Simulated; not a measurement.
# YTaBa2O6, revPBE: a self-consistent calculation at fixed positions

Program: an electronic-structure code (development build), plane waves with its own PAW datasets. The cell is strained, with displaced atoms. It was generated, and needn't be a real material.

## Input

Lengths are in Å, energies in eV and positions fractional. Keys for the starting density, mixing and convergence are left out.

```yaml
crystal:
  lattice:
    - [0.013717, 4.354369, 4.360739]
    - [4.34941, -0.003718, 4.378174]
    - [4.34556, 4.367954, 0.000133]
  atoms:
    - { symbol: "Y", position: [0.049475, 0.967708, 0.00093] }
    - { symbol: Ta, position: [0.46865, 0.499488, 0.458647] }
    - { symbol: Ba, position: [0.29591, 0.245785, 0.257371] }
    - { symbol: Ba, position: [0.746168, 0.779101, 0.723903] }
    - { symbol: O, position: [0.735337, 0.224374, 0.282934] }
    - { symbol: O, position: [0.251839, 0.744252, 0.252092] }
    - { symbol: O, position: [0.225311, 0.771479, 0.704323] }
    - { symbol: O, position: [0.702933, 0.271974, 0.718687] }
    - { symbol: O, position: [0.269179, 0.23185, 0.688278] }
    - { symbol: O, position: [0.72285, 0.759957, 0.257341] }
kpoints:
  mp_grid: { grid: [4, 4, 4], shift: [0.0, 0.0, 0.0] }
magnetization:
  spin_polarized: false
scf:
  occupations: { method: methfessel_paxton, width: 0.1087 }
  lower_state_search: "off"
hamiltonian:
  pseudopotentials: { kind: paw }
  xc: revpbe
basis:
  ecutwfc: 420
```

## Result

- Free energy: -29133.1911 eV per cell, -2913.3191 eV per atom (its zero depends on the PAW datasets)
- Energy extrapolated to zero smearing: -29133.1911 eV per cell
- Valence electrons: 80
- k-points at the start of the run: 36
- Spin: not polarised

Electrons near each atom are the smooth valence density's integral over a sphere (radii in Å: Y 1.40, Ta 1.40, Ba 1.40, O 0.95). The spheres may overlap, only waves up to 11 Å⁻¹ are summed, and the values aren't ionic charges.

| Atom | Electrons |
|---|---|
| Y 1 | 9.24 |
| Ta 2 | 11.51 |
| Ba 3 | 7.41 |
| Ba 4 | 7.36 |
| O 5 | 5.70 |
| O 6 | 5.88 |
| O 7 | 5.64 |
| O 8 | 5.58 |
| O 9 | 5.74 |
| O 10 | 5.60 |

Long-wave Fourier components of the smooth valence density, as the integral over the cell of the density times exp(-iG·r), in electrons:

| h k l | d, Å | Re | Im |
|---|---|---|---|
| 0 1 0 | 5.041 | 1.24 | 1.50 |
| 1 1 1 | 5.036 | -0.28 | -5.31 |
| 0 0 1 | 5.035 | -8.97 | -3.08 |
| 1 0 0 | 5.014 | -6.79 | -4.10 |
| 1 1 0 | 4.369 | 15.3 | 5.31 |
| 1 0 1 | 4.363 | 14.6 | 3.80 |
| 0 1 1 | 4.341 | 14.4 | 5.84 |
| 0 1 -1 | 3.094 | 9.19 | 0.91 |
| 1 2 1 | 3.086 | 9.66 | -0.97 |
| 2 1 1 | 3.081 | 8.17 | -2.55 |
| 1 1 2 | 3.081 | 8.21 | 2.06 |
| 1 -1 0 | 3.074 | 9.25 | -4.59 |
| 1 0 -1 | 3.073 | 10.4 | -2.42 |
| 1 2 0 | 2.638 | 0.66 | -0.26 |

This state isn't known to be the ground state.
